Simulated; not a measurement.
# S6RuBa2Ho, r2SCAN: a self-consistent calculation at fixed positions

Program: an electronic-structure code (development build), plane waves with its own PAW datasets. The cell is a slab in vacuum. It was generated, and needn't be a real material.

## Input

Lengths are in Å, energies in eV and positions fractional. Keys for the starting density, mixing and convergence are left out.

```yaml
crystal:
  lattice:
    - [9.767558, 0.0, 0.0]
    - [-0.170975, -6.858675, 0.0]
    - [0.0, 0.0, 10.990828]
  atoms:
    - { symbol: S, position: [0.620418, 0.901833, 0.242705] }
    - { symbol: S, position: [0.347526, 0.120765, 0.068718] }
    - { symbol: S, position: [0.105224, 0.881543, 0.196819] }
    - { symbol: S, position: [0.869712, 0.127652, 0.078541] }
    - { symbol: S, position: [0.105855, 0.366729, 0.202039] }
    - { symbol: S, position: [0.635755, 0.402317, 0.211127] }
    - { symbol: Ru, position: [0.109731, 0.137331, 0.078005] }
    - { symbol: Ba, position: [0.357868, 0.592375, 0.088976] }
    - { symbol: Ba, position: [0.865111, 0.662662, 0.074476] }
    - { symbol: Ho, position: [0.619662, 0.12374, 0.051153] }
kpoints:
  mp_grid: { grid: [2, 3, 1], shift: [0.5, 0.0, 0.0] }
magnetization:
  spin_polarized: false
scf:
  occupations: { method: cold, width: 0.0394 }
hamiltonian:
  pseudopotentials: { kind: paw }
  xc: r2scan
basis:
  ecutwfc: 500
```

## Result

- Free energy: -34589.6975 eV per cell, -3458.9697 eV per atom (its zero depends on the PAW datasets)
- Energy extrapolated to zero smearing: -34589.6958 eV per cell
- Valence electrons: 93
- k-points at the start of the run: 3
- Spin: not polarised

Electrons near each atom are the smooth valence density's integral over a sphere (radii in Å: S 1.32, Ru 1.40, Ba 1.40, Ho 1.40). The spheres may overlap, only waves up to 11 Å⁻¹ are summed, and the values aren't ionic charges.

| Atom | Electrons |
|---|---|
| S 1 | 5.10 |
| S 2 | 5.35 |
| S 3 | 5.36 |
| S 4 | 5.39 |
| S 5 | 5.46 |
| S 6 | 5.16 |
| Ru 7 | 15.48 |
| Ba 8 | 7.29 |
| Ba 9 | 7.32 |
| Ho 10 | 19.04 |

Long-wave Fourier components of the smooth valence density, as its integral over the cell times exp(-iG·r), in electrons:

| h k l | d, Å | Re | Im |
|---|---|---|---|
| 0 0 1 | 10.991 | 63.2 | -50.1 |
| 1 0 0 | 9.764 | -0.86 | 4.40 |
| 1 0 1 | 7.300 | -0.01 | 1.24 |
| 1 0 -1 | 7.300 | -1.54 | 4.29 |
| 0 1 0 | 6.859 | 20.3 | -21.2 |
| 0 1 1 | 5.819 | 10.3 | -26.5 |
| 0 1 -1 | 5.819 | 25.0 | -12.6 |
| 1 -1 0 | 5.679 | -1.31 | 2.03 |
| 1 1 0 | 5.548 | -0.65 | 5.79 |
| 0 0 2 | 5.495 | 17.9 | -49.9 |
| 1 -1 1 | 5.046 | -0.40 | -1.49 |
| 1 -1 -1 | 5.046 | -4.10 | 2.14 |
| 1 1 1 | 4.953 | -0.09 | 6.12 |
| 1 1 -1 | 4.953 | 0.24 | 6.80 |

This state isn't known to be the ground state.
